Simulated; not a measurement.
# S4AlP, PBE: a self-consistent calculation at fixed positions

Program: an electronic-structure code (development build), plane waves with its own PAW datasets. The cell is a known structure type with other elements put in, then strained and with its atoms displaced. It was generated, and needn't be a real material.

## Input

Lengths are in Å, energies in eV and positions fractional. Keys for the starting density, mixing and convergence are left out.

```yaml
crystal:
  lattice:
    - [-0.008406, 5.445843, -0.008503]
    - [5.53675, -0.008406, -0.006761]
    - [2.769617, 2.725567, -4.382402]
  atoms:
    - { symbol: S, position: [0.366293, 0.419357, 0.722786] }
    - { symbol: S, position: [0.600808, 0.070125, 0.262561] }
    - { symbol: S, position: [0.812819, 0.839677, 0.732559] }
    - { symbol: S, position: [0.143659, 0.630323, 0.242457] }
    - { symbol: Al, position: [0.001681, 0.968018, 0.964262] }
    - { symbol: P, position: [0.275628, 0.817946, 0.501299] }
kpoints:
  mp_grid: { grid: [4, 4, 4], shift: [0.5, 0.0, 0.0] }
magnetization:
  spin_polarized: false
scf:
  occupations: { method: fermi_dirac }
  lower_state_search: "off"
hamiltonian:
  pseudopotentials: { kind: paw }
  xc: pbe
basis:
  ecutwfc: 420
```

## Result

- Free energy: -4901.0870 eV per cell, -816.8478 eV per atom (its zero depends on the PAW datasets)
- Energy extrapolated to zero smearing: -4901.0867 eV per cell
- Valence electrons: 32
- k-points at the start of the run: 32
- Spin: not polarised

Electrons near each atom are the smooth valence density's integral over a sphere (radii in Å: S 1.32, Al 1.40, P 1.39). The spheres may overlap, only waves up to 11 Å⁻¹ are summed, and the values aren't ionic charges.

| Atom | Electrons |
|---|---|
| S 1 | 5.29 |
| S 2 | 5.93 |
| S 3 | 5.20 |
| S 4 | 5.22 |
| Al 5 | 2.21 |
| P 6 | 5.56 |

Long-wave Fourier components of the smooth valence density, as the integral over the cell of the density times exp(-iG·r), in electrons:

| h k l | d, Å | Re | Im |
|---|---|---|---|
| 0 1 1 | 4.684 | -0.29 | -4.28 |
| 0 1 0 | 4.673 | 1.97 | 5.96 |
| 1 0 1 | 4.630 | 0.88 | 2.62 |
| 1 0 0 | 4.617 | -1.10 | -3.17 |
| 0 0 1 | 4.375 | -2.97 | 0.12 |
| 1 -1 0 | 3.889 | -1.63 | 1.89 |
| 1 1 1 | 3.877 | -0.67 | 0.80 |
| 1 1 2 | 2.907 | 4.41 | -9.67 |
| 1 -1 1 | 2.907 | 0.78 | 9.72 |
| 1 -1 -1 | 2.906 | 1.89 | -9.66 |
| 1 1 0 | 2.896 | -0.05 | 8.15 |
| 0 2 1 | 2.768 | -6.88 | -2.37 |
| 2 0 1 | 2.723 | -6.37 | -2.94 |
| 0 1 2 | 2.583 | 1.01 | 0.59 |

This state isn't known to be the ground state.
